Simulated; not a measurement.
# La3Pt3Mg3, PBE0: a self-consistent calculation at fixed positions

Program: an electronic-structure code (development build), plane waves with its own PAW datasets. The cell is a known structure type with other elements put in, at an estimated volume. It was generated, and needn't be a real material.

## Input

Lengths are in Å, energies in eV and positions fractional. Keys for the starting density, mixing and convergence are left out.

```yaml
crystal:
  lattice:
    - [3.880375, 6.721003, 0.0]
    - [-3.880375, 6.721003, 0.0]
    - [0.0, 0.0, 4.150631]
  atoms:
    - { symbol: La, position: [0.58362, 0.41638, 0.5] }
    - { symbol: La, position: [0.41638, 0.0, 0.5] }
    - { symbol: La, position: [0.0, 0.58362, 0.5] }
    - { symbol: Pt, position: [0.0, 0.0, 0.5] }
    - { symbol: Mg, position: [0.2375, 0.7625, 0.0] }
    - { symbol: Mg, position: [0.7625, 0.0, 0.0] }
    - { symbol: Mg, position: [0.0, 0.2375, 0.0] }
    - { symbol: Pt, position: [0.3333, 0.3334, 0.0] }
    - { symbol: Pt, position: [0.6667, 0.6666, 0.0] }
kpoints:
  mp_grid: { grid: [2, 2, 3], shift: [0, 0, 0] }
magnetization:
  spin_polarized: false
scf:
  occupations: { method: fermi_dirac }
hamiltonian:
  pseudopotentials: { kind: paw }
  xc: pbe0
basis:
  ecutwfc: 420
```

## Result

The hybrid ran on the mesh above. Its free energy and density were then corrected to a 3×3×4 mesh, by adding the change that a PBE run showed between the two meshes.

- Free energy: -62108.6022 eV per cell, -6900.9558 eV per atom (its zero depends on the PAW datasets)
- Valence electrons: 117
- k-points at the start of the run: 6
- Spin: not polarised

Electrons near each atom are the smooth valence density's integral over a sphere (radii in Å: La 1.40, Pt 1.40, Mg 1.40). The spheres may overlap, only waves up to 11 Å⁻¹ are summed, and the values aren't ionic charges.

| Atom | Electrons |
|---|---|
| La 1 | 8.15 |
| La 2 | 8.15 |
| La 3 | 8.15 |
| Pt 4 | 17.02 |
| Mg 5 | 9.02 |
| Mg 6 | 9.02 |
| Mg 7 | 9.02 |
| Pt 8 | 17.01 |
| Pt 9 | 17.01 |

Long-wave Fourier components of the smooth valence density, as the integral over the cell of the density times exp(-iG·r), in electrons:

| h k l | d, Å | Re | Im |
|---|---|---|---|
| 0 1 0 | 6.721 | 4.24 | 0.00 |
| 1 0 0 | 6.721 | 4.24 | -0.01 |
| 1 1 0 | 6.721 | 4.24 | -0.01 |
| 0 0 1 | 4.151 | 19.7 | 0.00 |
| 1 2 0 | 3.880 | 26.3 | 3.83 |
| 1 -1 0 | 3.880 | 26.3 | 3.83 |
| 2 1 0 | 3.880 | 26.3 | -3.84 |
| 0 1 1 | 3.531 | -12.5 | 0.00 |
| 0 1 -1 | 3.531 | -12.5 | 0.00 |
| 1 0 1 | 3.531 | -12.5 | -0.02 |
| 1 0 -1 | 3.531 | -12.5 | -0.02 |
| 1 1 1 | 3.531 | -12.5 | -0.02 |
| 1 1 -1 | 3.531 | -12.5 | -0.02 |
| 0 2 0 | 3.361 | 2.25 | 0.00 |

This state isn't known to be the ground state.
